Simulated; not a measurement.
# As2Sr2Ag2, PBE: a self-consistent calculation at fixed positions

Program: an electronic-structure code (development build), plane waves with its own PAW datasets. The cell is a known structure type with other elements put in, then strained and with its atoms displaced. It was generated, and needn't be a real material.

## Input

Lengths are in Å, energies in eV and positions fractional. Keys for the starting density, mixing and convergence are left out.

```yaml
crystal:
  lattice:
    - [4.455112, -0.022467, 0.122369]
    - [-2.247013, 4.027736, -0.13924]
    - [0.228418, -0.168241, 8.223728]
  atoms:
    - { symbol: As, position: [0.270013, 0.604905, 0.269856] }
    - { symbol: As, position: [0.69786, 0.356477, 0.760415] }
    - { symbol: Sr, position: [0.04275, 0.024094, 0.977403] }
    - { symbol: Sr, position: [0.990938, 0.980444, 0.533036] }
    - { symbol: Ag, position: [0.378065, 0.693329, 0.748102] }
    - { symbol: Ag, position: [0.653968, 0.272176, 0.266559] }
kpoints:
  mp_grid: { grid: [5, 5, 3], shift: [0.5, 0.5, 0.0] }
magnetization:
  spin_polarized: false
scf:
  occupations: { method: fermi_dirac }
  lower_state_search: "off"
hamiltonian:
  pseudopotentials: { kind: paw }
  xc: pbe
basis:
  ecutwfc: 420
```

## Result

- Free energy: -31985.7624 eV per cell, -5330.9604 eV per atom (its zero depends on the PAW datasets)
- Energy extrapolated to zero smearing: -31985.7554 eV per cell
- Valence electrons: 88
- k-points at the start of the run: 38
- Spin: not polarised

Electrons near each atom are the smooth valence density's integral over a sphere (radii in Å: As 1.40, Sr 1.40, Ag 1.40). The spheres may overlap, only waves up to 11 Å⁻¹ are summed, and the values aren't ionic charges.

| Atom | Electrons |
|---|---|
| As 1 | 14.11 |
| As 2 | 14.20 |
| Sr 3 | 8.05 |
| Sr 4 | 8.08 |
| Ag 5 | 18.21 |
| Ag 6 | 18.17 |

Long-wave Fourier components of the smooth valence density, as the integral over the cell of the density times exp(-iG·r), in electrons:

| h k l | d, Å | Re | Im |
|---|---|---|---|
| 0 0 1 | 8.210 | -2.82 | 3.12 |
| 0 0 2 | 4.105 | -41.5 | 6.51 |
| 0 1 0 | 4.014 | -11.9 | -3.04 |
| 1 -1 0 | 3.906 | -17.2 | 2.68 |
| 1 0 0 | 3.878 | -12.5 | 0.17 |
| 0 1 -1 | 3.663 | 12.6 | -2.52 |
| 1 -1 1 | 3.623 | -1.74 | 4.97 |
| 0 1 1 | 3.551 | -10.6 | -0.84 |
| 1 0 1 | 3.546 | 0.52 | -3.27 |
| 1 0 -1 | 3.469 | 0.95 | 1.76 |
| 1 -1 -1 | 3.438 | 4.64 | -7.28 |
| 1 -1 2 | 2.930 | 33.5 | -8.22 |
| 0 1 -2 | 2.928 | 25.2 | 5.61 |
| 1 0 2 | 2.861 | 27.2 | -4.60 |

This state isn't known to be the ground state.
